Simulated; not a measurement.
# Co9Er3, PBE: a self-consistent calculation at fixed positions

Program: an electronic-structure code (development build), plane waves with its own PAW datasets. The cell matches entry 1525037 of the Crystallography Open Database, at 1.030 times its volume per atom.

## Input

Lengths are in Å, energies in eV and positions fractional. Keys for the starting density, mixing and convergence are left out.

```yaml
crystal:
  lattice:
    - [2.51323, 4.353038, 0.0]
    - [-2.51323, 4.353038, 0.0]
    - [-2.51323, 1.451009, 8.162021]
  atoms:
    - { symbol: Co, position: [0.5, 0.0, 0.5] }
    - { symbol: Er, position: [0.0, 0.0, 0.0] }
    - { symbol: Co, position: [0.333, 0.334, 0.999] }
    - { symbol: Co, position: [0.667, 0.666, 0.001] }
    - { symbol: Co, position: [0.583, 0.834, 0.249] }
    - { symbol: Co, position: [0.583, 0.334, 0.249] }
    - { symbol: Co, position: [0.083, 0.334, 0.249] }
    - { symbol: Co, position: [0.417, 0.166, 0.751] }
    - { symbol: Co, position: [0.917, 0.666, 0.751] }
    - { symbol: Co, position: [0.417, 0.666, 0.751] }
    - { symbol: Er, position: [0.139, 0.722, 0.417] }
    - { symbol: Er, position: [0.861, 0.278, 0.583] }
kpoints:
  mp_grid: { grid: [4, 5, 3], shift: [0.0, 0.5, 0.5] }
magnetization:
  spin_polarized: false
scf:
  occupations: { method: fermi_dirac }
  lower_state_search: "off"
hamiltonian:
  pseudopotentials: { kind: paw }
  xc: pbe
basis:
  ecutwfc: 420
```

## Result

- Free energy: -82393.6617 eV per cell, -6866.1385 eV per atom (its zero depends on the PAW datasets)
- Energy extrapolated to zero smearing: -82392.4923 eV per cell
- Valence electrons: 219
- k-points at the start of the run: 31
- Spin: not polarised

Electrons near each atom are the smooth valence density's integral over a sphere (radii in Å: Co 1.39, Er 1.40). The spheres may overlap, only waves up to 11 Å⁻¹ are summed, and the values aren't ionic charges.

| Atom | Electrons |
|---|---|
| Co 1 | 16.79 |
| Er 2 | 20.03 |
| Co 3 | 16.68 |
| Co 4 | 16.68 |
| Co 5 | 16.79 |
| Co 6 | 16.79 |
| Co 7 | 16.79 |
| Co 8 | 16.79 |
| Co 9 | 16.79 |
| Co 10 | 16.79 |
| Er 11 | 20.08 |
| Er 12 | 20.08 |

Long-wave Fourier components of the smooth valence density, as its integral over the cell times exp(-iG·r), in electrons:

| h k l | d, Å | Re | Im |
|---|---|---|---|
| 0 0 1 | 8.162 | 1.76 | 0.00 |
| 0 1 1 | 4.286 | -14.2 | 0.00 |
| 1 0 0 | 4.286 | -14.2 | 0.00 |
| 1 1 0 | 4.286 | -14.2 | 0.00 |
| 0 1 0 | 4.101 | -3.39 | 0.00 |
| 1 0 -1 | 4.101 | -3.39 | 0.00 |
| 1 1 1 | 4.101 | -3.39 | 0.00 |
| 0 0 2 | 4.081 | -8.49 | 0.00 |
| 0 1 2 | 3.547 | -0.45 | 0.00 |
| 1 0 1 | 3.547 | -0.45 | 0.00 |
| 1 1 -1 | 3.547 | -0.45 | 0.00 |
| 1 0 -2 | 3.253 | 1.02 | 0.00 |
| 1 1 2 | 3.253 | 1.02 | 0.00 |
| 0 1 -1 | 3.253 | 1.02 | 0.00 |

This state isn't known to be the ground state.
